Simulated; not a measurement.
# K2Sb2Al2O7F, a composed functional: a self-consistent calculation at fixed positions

Program: an electronic-structure code (development build), plane waves with its own PAW datasets. The cell is a crystal's, with a point defect. It was generated, and needn't be a real material.

## Input

Lengths are in Å, energies in eV and positions fractional. Keys for the starting density, mixing and convergence are left out.

```yaml
crystal:
  lattice:
    - [5.668788, 0.05066, 0.015271]
    - [-2.790522, 4.840713, 0.003864]
    - [0.021811, 0.018965, 8.108899]
  atoms:
    - { symbol: K, position: [0.328223, 0.665216, 0.587412] }
    - { symbol: K, position: [0.673687, 0.335706, 0.401099] }
    - { symbol: Sb, position: [0.326501, 0.656894, 0.153405] }
    - { symbol: Sb, position: [0.6543, 0.342683, 0.83824] }
    - { symbol: Al, position: [0.00922, 0.000487, 0.213122] }
    - { symbol: Al, position: [0.01096, 0.013192, 0.792946] }
    - { symbol: O, position: [0.169848, 0.820675, 0.291571] }
    - { symbol: O, position: [0.163393, 0.320547, 0.29296] }
    - { symbol: O, position: [0.671732, 0.822226, 0.29175] }
    - { symbol: O, position: [0.833245, 0.193102, 0.710442] }
    - { symbol: O, position: [0.336966, 0.158463, 0.705738] }
    - { symbol: O, position: [0.840171, 0.676599, 0.701714] }
    - { symbol: O, position: [0.99601, 0.994397, 0.01195] }
    - { symbol: F, position: [0.039633, 0.290175, 0.004497] }
kpoints:
  mp_grid: { grid: [4, 4, 3], shift: [0.5, 0.5, 0.0] }
magnetization:
  spin_polarized: false
scf:
  occupations: { method: fermi_dirac }
  lower_state_search: "off"
hamiltonian:
  pseudopotentials: { kind: paw }
  xc: { exchange: { b88: 0.64, rpw86: 0.36 }, correlation: pbe }
total_charge: 1
basis:
  ecutwfc: 420
```

## Result

- Free energy: -22025.8365 eV per cell, -1573.2740 eV per atom (its zero depends on the PAW datasets)
- Energy extrapolated to zero smearing: -22025.8040 eV per cell
- Valence electrons: 102
- k-points at the start of the run: 24
- Spin: not polarised

Electrons near each atom are the smooth valence density's integral over a sphere (radii in Å: K 1.40, Sb 1.40, Al 1.40, O 0.95, F 0.96). The spheres may overlap, only waves up to 11 Å⁻¹ are summed, and the values aren't ionic charges.

| Atom | Electrons |
|---|---|
| K 1 | 7.82 |
| K 2 | 7.82 |
| Sb 3 | 13.41 |
| Sb 4 | 13.64 |
| Al 5 | 5.04 |
| Al 6 | 3.97 |
| O 7 | 5.77 |
| O 8 | 5.80 |
| O 9 | 5.70 |
| O 10 | 5.76 |
| O 11 | 5.79 |
| O 12 | 5.74 |
| O 13 | 5.83 |
| F 14 | 6.71 |

Long-wave Fourier components of the smooth valence density, as its integral over the cell times exp(-iG·r), in electrons:

| h k l | d, Å | Re | Im |
|---|---|---|---|
| 0 0 1 | 8.109 | 5.48 | -0.79 |
| 1 0 0 | 4.936 | 1.60 | -2.20 |
| 0 1 0 | 4.865 | -8.40 | -5.95 |
| 1 -1 0 | 4.860 | -4.27 | 4.74 |
| 1 0 1 | 4.230 | -9.12 | -3.57 |
| 1 0 -1 | 4.204 | 26.9 | -0.37 |
| 0 1 1 | 4.181 | 19.9 | -5.98 |
| 1 -1 1 | 4.173 | 24.2 | 5.60 |
| 1 -1 -1 | 4.165 | -14.9 | 6.94 |
| 0 1 -1 | 4.163 | -16.2 | -5.47 |
| 0 0 2 | 4.054 | -21.2 | -1.43 |
| 1 0 2 | 3.144 | -12.6 | -4.02 |
| 1 0 -2 | 3.122 | 25.1 | -0.52 |
| 0 1 2 | 3.122 | 18.5 | -4.19 |

This state isn't known to be the ground state.
